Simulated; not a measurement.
# TmIr, a composed functional: a self-consistent calculation at fixed positions

Program: an electronic-structure code (development build), plane waves with its own PAW datasets. The cell is a known structure type with other elements put in, at an estimated volume. It was generated, and needn't be a real material.

## Input

Lengths are in Å, energies in eV and positions fractional. Keys for the starting density, mixing and convergence are left out.

```yaml
crystal:
  lattice:
    - [3.31393084, 0.0, 0.0]
    - [0.0, 3.31393084, 0.0]
    - [0.0, 0.0, 3.31393084]
  atoms:
    - { symbol: Tm, position: [0.5, 0.5, 0.5] }
    - { symbol: Ir, position: [0.0, 0.0, 0.0] }
kpoints:
  mp_grid: { grid: [5, 5, 5], shift: [0.0, 0.0, 0.0] }
magnetization:
  spin_polarized: false
scf:
  occupations: { method: gaussian, width: 0.2862 }
  lower_state_search: "off"
hamiltonian:
  pseudopotentials: { kind: paw }
  xc: { exchange: rpbe, correlation: lda }
basis:
  ecutwfc: 420
```

## Result

- Free energy: -25043.0792 eV per cell, -12521.5396 eV per atom (its zero depends on the PAW datasets)
- Energy extrapolated to zero smearing: -25042.8572 eV per cell
- Valence electrons: 40
- k-points at the start of the run: 10
- Spin: not polarised

Electrons near each atom are the smooth valence density's integral over a sphere (radii in Å: Tm 1.40, Ir 1.40). The spheres may overlap, only waves up to 11 Å⁻¹ are summed, and the values aren't ionic charges.

| Atom | Electrons |
|---|---|
| Tm 1 | 21.16 |
| Ir 2 | 16.00 |

Long-wave Fourier components of the smooth valence density, as its integral over the cell times exp(-iG·r), in electrons:

| h k l | d, Å | Re | Im |
|---|---|---|---|
| 0 0 1 | 3.314 | -5.68 | 0.00 |
| 0 1 0 | 3.314 | -5.68 | 0.00 |
| 1 0 0 | 3.314 | -5.68 | 0.00 |
| 0 1 1 | 2.343 | 20.7 | 0.00 |
| 0 1 -1 | 2.343 | 20.7 | 0.00 |
| 1 0 1 | 2.343 | 20.7 | 0.00 |
| 1 0 -1 | 2.343 | 20.7 | 0.00 |
| 1 1 0 | 2.343 | 20.7 | 0.00 |
| 1 -1 0 | 2.343 | 20.7 | 0.00 |
| 1 1 1 | 1.913 | -5.91 | 0.00 |
| 1 1 -1 | 1.913 | -5.91 | 0.00 |
| 1 -1 1 | 1.913 | -5.91 | 0.00 |
| 1 -1 -1 | 1.913 | -5.91 | 0.00 |
| 0 0 2 | 1.657 | 13.1 | 0.00 |

This state isn't known to be the ground state.
